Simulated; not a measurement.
# UNaO4, r2SCAN50: a self-consistent calculation at fixed positions

Program: an electronic-structure code (development build), plane waves with its own PAW datasets. The cell matches entry 9001846 of the Crystallography Open Database, at 1.000 times its volume per atom.

## Input

Lengths are in Å, energies in eV and positions fractional. Keys for the starting density, mixing and convergence are left out.

```yaml
crystal:
  lattice:
    - [1.977, 1.14142, 5.88667]
    - [-1.977, 1.14142, 5.88667]
    - [0.0, -2.28284, 5.88667]
  atoms:
    - { symbol: U, position: [0.0, 0.0, 0.0] }
    - { symbol: Na, position: [0.5, 0.5, 0.5] }
    - { symbol: O, position: [0.1069, 0.1069, 0.1069] }
    - { symbol: O, position: [0.8931, 0.8931, 0.8931] }
    - { symbol: O, position: [0.3488, 0.3488, 0.3488] }
    - { symbol: O, position: [0.6512, 0.6512, 0.6512] }
kpoints:
  mp_grid: { grid: [3, 3, 3], shift: [0, 0, 0] }
magnetization:
  spin_polarized: false
scf:
  occupations: { method: fermi_dirac }
hamiltonian:
  pseudopotentials: { kind: paw }
  xc: r2scan50
basis:
  ecutwfc: 500
```

## Result

The hybrid ran on the mesh above. Its free energy and density were then corrected to a 5×5×5 mesh, by adding the change that an r2SCAN run showed between the two meshes.

- Free energy: -17850.9337 eV per cell, -2975.1556 eV per atom (its zero depends on the PAW datasets)
- Valence electrons: 47
- Spin: not polarised

Electrons near each atom are the smooth valence density's integral over a sphere (radii in Å: U 1.40, Na 1.40, O 0.95). The spheres may overlap, only waves up to 11 Å⁻¹ are summed, and the values aren't ionic charges.

| Atom | Electrons |
|---|---|
| U 1 | 11.47 |
| Na 2 | 8.26 |
| O 3 | 5.81 |
| O 4 | 5.81 |
| O 5 | 5.69 |
| O 6 | 5.69 |

Long-wave Fourier components of the smooth valence density, as the integral over the cell of the density times exp(-iG·r), in electrons:

| h k l | d, Å | Re | Im |
|---|---|---|---|
| 1 1 1 | 5.887 | 8.16 | 0.00 |
| 0 0 1 | 3.362 | 1.23 | 0.00 |
| 0 1 0 | 3.362 | 1.24 | 0.00 |
| 1 0 0 | 3.362 | 1.23 | 0.00 |
| 1 1 0 | 3.193 | 11.7 | 0.00 |
| 0 1 1 | 3.193 | 11.7 | 0.00 |
| 1 0 1 | 3.193 | 11.7 | 0.00 |
| 2 2 2 | 2.943 | 13.3 | 0.00 |
| 1 1 2 | 2.706 | -3.48 | 0.00 |
| 1 2 1 | 2.706 | -3.44 | 0.00 |
| 2 1 1 | 2.706 | -3.47 | 0.00 |
| 1 2 2 | 2.458 | -10.5 | 0.00 |
| 2 2 1 | 2.458 | -10.5 | 0.00 |
| 2 1 2 | 2.458 | -10.5 | 0.00 |

This state isn't known to be the ground state.
